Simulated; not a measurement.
# Tb2Ru4, a composed functional: a self-consistent calculation at fixed positions

Program: an electronic-structure code (development build), plane waves with its own PAW datasets. The cell is a known structure type with other elements put in, then strained and with its atoms displaced. It was generated, and needn't be a real material.

## Input

Lengths are in Å, energies in eV and positions fractional. Keys for the starting density, mixing and convergence are left out.

```yaml
crystal:
  lattice:
    - [-0.059483, 3.690449, 3.796585]
    - [3.57982, 0.015975, 3.721126]
    - [3.594613, 3.629783, 0.001182]
  atoms:
    - { symbol: Tb, position: [0.988727, 0.992315, 0.996773] }
    - { symbol: Tb, position: [0.221167, 0.264341, 0.287104] }
    - { symbol: Ru, position: [0.60356, 0.594692, 0.659086] }
    - { symbol: Ru, position: [0.173244, 0.575716, 0.620114] }
    - { symbol: Ru, position: [0.609368, 0.615001, 0.145079] }
    - { symbol: Ru, position: [0.654105, 0.118964, 0.606267] }
kpoints:
  mp_grid: { grid: [4, 4, 4], shift: [0.5, 0.0, 0.0] }
magnetization:
  spin_polarized: false
scf:
  occupations: { method: methfessel_paxton, width: 0.1512 }
  lower_state_search: "off"
hamiltonian:
  pseudopotentials: { kind: paw }
  xc: { exchange: { slater: 0.89, rpw86: 0.11 }, correlation: pbe }
basis:
  ecutwfc: 420
```

## Result

- Free energy: -42316.0222 eV per cell, -7052.6704 eV per atom (its zero depends on the PAW datasets)
- Energy extrapolated to zero smearing: -42315.9957 eV per cell
- Valence electrons: 102
- k-points at the start of the run: 32
- Spin: not polarised

Electrons near each atom are the smooth valence density's integral over a sphere (radii in Å: Tb 1.40, Ru 1.40). The spheres may overlap, only waves up to 11 Å⁻¹ are summed, and the values aren't ionic charges.

| Atom | Electrons |
|---|---|
| Tb 1 | 17.10 |
| Tb 2 | 17.15 |
| Ru 3 | 15.48 |
| Ru 4 | 15.52 |
| Ru 5 | 15.45 |
| Ru 6 | 15.47 |

Long-wave Fourier components of the smooth valence density, as its integral over the cell times exp(-iG·r), in electrons:

| h k l | d, Å | Re | Im |
|---|---|---|---|
| 1 0 0 | 4.318 | -3.47 | 1.24 |
| 1 1 1 | 4.225 | -1.55 | -0.45 |
| 0 0 1 | 4.224 | -6.55 | 2.80 |
| 0 1 0 | 4.203 | -8.07 | -1.49 |
| 1 1 0 | 3.757 | 7.06 | 1.01 |
| 1 0 1 | 3.651 | 1.69 | 1.55 |
| 0 1 1 | 3.616 | 3.12 | 5.61 |
| 2 1 1 | 2.646 | 20.8 | 2.14 |
| 1 0 -1 | 2.632 | 19.6 | 6.01 |
| 0 1 -1 | 2.592 | 19.4 | 6.36 |
| 1 -1 0 | 2.585 | 21.6 | 9.36 |
| 1 2 1 | 2.580 | 19.6 | 0.62 |
| 1 1 2 | 2.554 | 19.2 | 0.76 |
| 2 1 0 | 2.280 | 12.1 | 23.2 |

This state isn't known to be the ground state.
